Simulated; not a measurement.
# Na2Li4O6, PBE: a self-consistent calculation at fixed positions

Program: an electronic-structure code (development build), plane waves with its own PAW datasets. The cell is a known structure type with other elements put in, then strained and with its atoms displaced. It was generated, and needn't be a real material.

## Input

Lengths are in Å, energies in eV and positions fractional. Keys for the starting density, mixing and convergence are left out.

```yaml
crystal:
  lattice:
    - [5.10854, -0.001817, 0.000217]
    - [-2.555843, 4.430927, 0.002765]
    - [-2.554579, 1.480867, 5.07489]
  atoms:
    - { symbol: Na, position: [0.012477, 0.999446, 0.007593] }
    - { symbol: Na, position: [0.518542, 0.47835, 0.532538] }
    - { symbol: Li, position: [0.306079, 0.666065, 0.963634] }
    - { symbol: Li, position: [0.802166, 0.228463, 0.434937] }
    - { symbol: Li, position: [0.141388, 0.858746, 0.4873] }
    - { symbol: Li, position: [0.660158, 0.344554, 0.986717] }
    - { symbol: O, position: [0.909828, 0.718145, 0.782723] }
    - { symbol: O, position: [0.235689, 0.37352, 0.764198] }
    - { symbol: O, position: [0.632433, 0.127664, 0.78892] }
    - { symbol: O, position: [0.734105, 0.60304, 0.283298] }
    - { symbol: O, position: [0.110728, 0.226456, 0.260578] }
    - { symbol: O, position: [0.3658, 0.891131, 0.299963] }
kpoints:
  mp_grid: { grid: [4, 4, 4], shift: [0.0, 0.0, 0.5] }
magnetization:
  spin_polarized: false
scf:
  occupations: { method: fermi_dirac }
  lower_state_search: "off"
hamiltonian:
  pseudopotentials: { kind: paw }
  xc: pbe
basis:
  ecutwfc: 420
```

## Result

- Free energy: -7187.2277 eV per cell, -598.9356 eV per atom (its zero depends on the PAW datasets)
- Energy extrapolated to zero smearing: -7186.9387 eV per cell
- Valence electrons: 66
- k-points at the start of the run: 32
- Spin: not polarised

Electrons near each atom are the smooth valence density's integral over a sphere (radii in Å: Na 1.40, Li 1.40, O 0.95). The spheres may overlap, only waves up to 11 Å⁻¹ are summed, and the values aren't ionic charges.

| Atom | Electrons |
|---|---|
| Na 1 | 9.47 |
| Na 2 | 9.49 |
| Li 3 | 3.22 |
| Li 4 | 3.26 |
| Li 5 | 4.06 |
| Li 6 | 3.69 |
| O 7 | 5.45 |
| O 8 | 5.42 |
| O 9 | 5.44 |
| O 10 | 5.46 |
| O 11 | 5.43 |
| O 12 | 5.41 |

Long-wave Fourier components of the smooth valence density, as its integral over the cell times exp(-iG·r), in electrons:

| h k l | d, Å | Re | Im |
|---|---|---|---|
| 0 0 1 | 5.074 | 0.02 | 0.95 |
| 0 1 0 | 4.252 | -1.03 | -2.42 |
| 1 -1 -1 | 4.252 | 0.44 | 3.15 |
| 1 0 0 | 4.249 | 1.60 | -0.11 |
| 0 1 1 | 3.831 | 13.1 | -4.19 |
| 1 -1 0 | 3.826 | 12.2 | -5.78 |
| 1 0 -1 | 3.824 | 14.0 | 0.92 |
| 1 -1 -2 | 2.887 | 5.30 | 4.21 |
| 1 0 1 | 2.886 | 8.45 | -1.65 |
| 0 1 -1 | 2.885 | 7.37 | 3.44 |
| 1 -2 -1 | 2.558 | 9.55 | -0.23 |
| 1 1 0 | 2.556 | 9.44 | -1.77 |
| 2 -1 -1 | 2.554 | 5.41 | -3.40 |
| 0 0 2 | 2.537 | -3.28 | 7.99 |

This state isn't known to be the ground state.
